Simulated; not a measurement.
# MoO6NiSr2, r2SCAN +U: a self-consistent calculation at fixed positions

Program: an electronic-structure code (development build), plane waves with its own PAW datasets. The cell is a known structure type with other elements put in, then strained and with its atoms displaced. It was generated, and needn't be a real material.

## Input

Lengths are in Å, energies in eV and positions fractional. Keys for the starting density, mixing and convergence are left out.

```yaml
crystal:
  lattice:
    - [0.032474, 3.915315, 4.179561]
    - [3.909379, 0.043412, 4.168624]
    - [4.001992, 3.996991, -0.049201]
  atoms:
    - { symbol: Mo, position: [0.99613, 0.000152, 0.004319], spin: 2.0 }
    - { symbol: O, position: [0.75938, 0.238096, 0.249274] }
    - { symbol: O, position: [0.25832, 0.75529, 0.228753] }
    - { symbol: O, position: [0.250868, 0.749701, 0.761495] }
    - { symbol: O, position: [0.743989, 0.251209, 0.752557] }
    - { symbol: O, position: [0.247001, 0.248573, 0.750644] }
    - { symbol: O, position: [0.748937, 0.758804, 0.248761] }
    - { symbol: Ni, position: [0.498689, 0.50606, 0.513127], spin: -2.0 }
    - { symbol: Sr, position: [0.250285, 0.262038, 0.256394] }
    - { symbol: Sr, position: [0.736361, 0.76978, 0.753278] }
kpoints:
  mp_grid: { grid: [4, 4, 4], shift: [0.5, 0.0, 0.0] }
magnetization:
  spin_polarized: true
scf:
  occupations: { method: fermi_dirac, width: 0.0394 }
hamiltonian:
  pseudopotentials: { kind: paw }
  xc: r2scan
  hubbard:
    projectors: all-electron-ortho-atomic
    sites:
      - { species: Mo, l: d, u_eff: 3.31 }
      - { species: Ni, l: d, u_eff: 3.42 }
    double_counting: amf
basis:
  ecutwfc: 500
```

## Result

- Free energy: -21344.8679 eV per cell, -2134.4868 eV per atom (its zero depends on the PAW datasets)
- Energy extrapolated to zero smearing: -21344.8679 eV per cell
- Valence electrons: 88
- k-points at the start of the run: 32
- Spin: collinear
- Total spin moment of the cell: about -2.0 μB

Electrons near each atom are the smooth valence density's integral over a sphere (radii in Å: Mo 1.40, O 0.95, Ni 1.38, Sr 1.40). The spheres may overlap, only waves up to 11 Å⁻¹ are summed, and the values aren't ionic charges. The spin moments are the program's own, from other spheres that don't overlap.

| Atom | Electrons | Spin moment, μB |
|---|---|---|
| Mo 1 | 13.26 | -0.04 |
| O 2 | 5.74 | -0.03 |
| O 3 | 5.73 | -0.02 |
| O 4 | 5.75 | -0.03 |
| O 5 | 5.74 | -0.03 |
| O 6 | 5.68 | -0.03 |
| O 7 | 5.69 | -0.03 |
| Ni 8 | 17.74 | -1.69 |
| Sr 9 | 7.97 | 0.00 |
| Sr 10 | 7.98 | 0.00 |

Long-wave Fourier components of the smooth valence density, as its integral over the cell times exp(-iG·r), in electrons:

| h k l | d, Å | Re | Im |
|---|---|---|---|
| 0 0 1 | 4.728 | -4.03 | 1.09 |
| 1 1 1 | 4.654 | -3.72 | 1.66 |
| 1 0 0 | 4.597 | -6.03 | 0.07 |
| 0 1 0 | 4.581 | -4.08 | 0.54 |
| 1 1 0 | 4.198 | 22.7 | 0.40 |
| 0 1 1 | 3.938 | 22.5 | -0.34 |
| 1 0 1 | 3.933 | 22.4 | -2.34 |
| 1 0 -1 | 2.893 | 20.1 | 1.52 |
| 0 1 -1 | 2.883 | 20.2 | 1.72 |
| 2 1 1 | 2.857 | 19.9 | -2.40 |
| 1 2 1 | 2.851 | 19.8 | -3.36 |
| 1 1 2 | 2.828 | 19.7 | -4.08 |
| 1 -1 0 | 2.740 | 19.2 | 2.73 |
| 1 1 -1 | 2.526 | -5.30 | -0.41 |

This state isn't known to be the ground state.
